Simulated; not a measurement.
# ZnF, PBE: a self-consistent calculation at fixed positions

Program: an electronic-structure code (development build), plane waves with its own PAW datasets. The cell is a known structure type with other elements put in, at an estimated volume. It was generated, and needn't be a real material.

## Input

Lengths are in Å, energies in eV and positions fractional. Keys for the starting density, mixing and convergence are left out.

```yaml
crystal:
  lattice:
    - [0.0, 2.398779, 2.398779]
    - [2.398779, 0.0, 2.398779]
    - [2.398779, 2.398779, 0.0]
  atoms:
    - { symbol: Zn, position: [0.0, 0.0, 0.0] }
    - { symbol: F, position: [0.25, 0.25, 0.25] }
kpoints:
  mp_grid: { grid: [6, 6, 6], shift: [0.0, 0.0, 0.0] }
magnetization:
  spin_polarized: false
scf:
  occupations: { method: fermi_dirac }
  lower_state_search: "off"
hamiltonian:
  pseudopotentials: { kind: paw }
  xc: pbe
basis:
  ecutwfc: 420
```

## Result

- Free energy: -4126.6941 eV per cell, -2063.3471 eV per atom (its zero depends on the PAW datasets)
- Energy extrapolated to zero smearing: -4126.6831 eV per cell
- Valence electrons: 19
- k-points at the start of the run: 16
- Spin: not polarised

Electrons near each atom are the smooth valence density's integral over a sphere (radii in Å: Zn 1.40, F 0.96). The spheres may overlap, only waves up to 11 Å⁻¹ are summed, and the values aren't ionic charges.

| Atom | Electrons |
|---|---|
| Zn 1 | 11.22 |
| F 2 | 6.71 |

Long-wave Fourier components of the smooth valence density, as its integral over the cell times exp(-iG·r), in electrons:

| h k l | d, Å | Re | Im |
|---|---|---|---|
| 0 0 1 | 2.770 | 8.04 | -5.17 |
| 0 1 0 | 2.770 | 8.04 | -5.17 |
| 1 0 0 | 2.770 | 8.04 | -5.17 |
| 1 1 1 | 2.770 | 8.04 | 5.17 |
| 0 1 1 | 2.399 | 2.66 | 0.00 |
| 1 0 1 | 2.399 | 2.66 | 0.00 |
| 1 1 0 | 2.399 | 2.66 | 0.00 |
| 0 1 -1 | 1.696 | 8.82 | 0.00 |
| 1 0 -1 | 1.696 | 8.82 | 0.00 |
| 1 1 2 | 1.696 | 8.82 | 0.00 |
| 1 2 1 | 1.696 | 8.82 | 0.00 |
| 1 -1 0 | 1.696 | 8.82 | 0.00 |
| 2 1 1 | 1.696 | 8.82 | 0.00 |
| 0 1 2 | 1.446 | 4.71 | 2.48 |

This state isn't known to be the ground state.
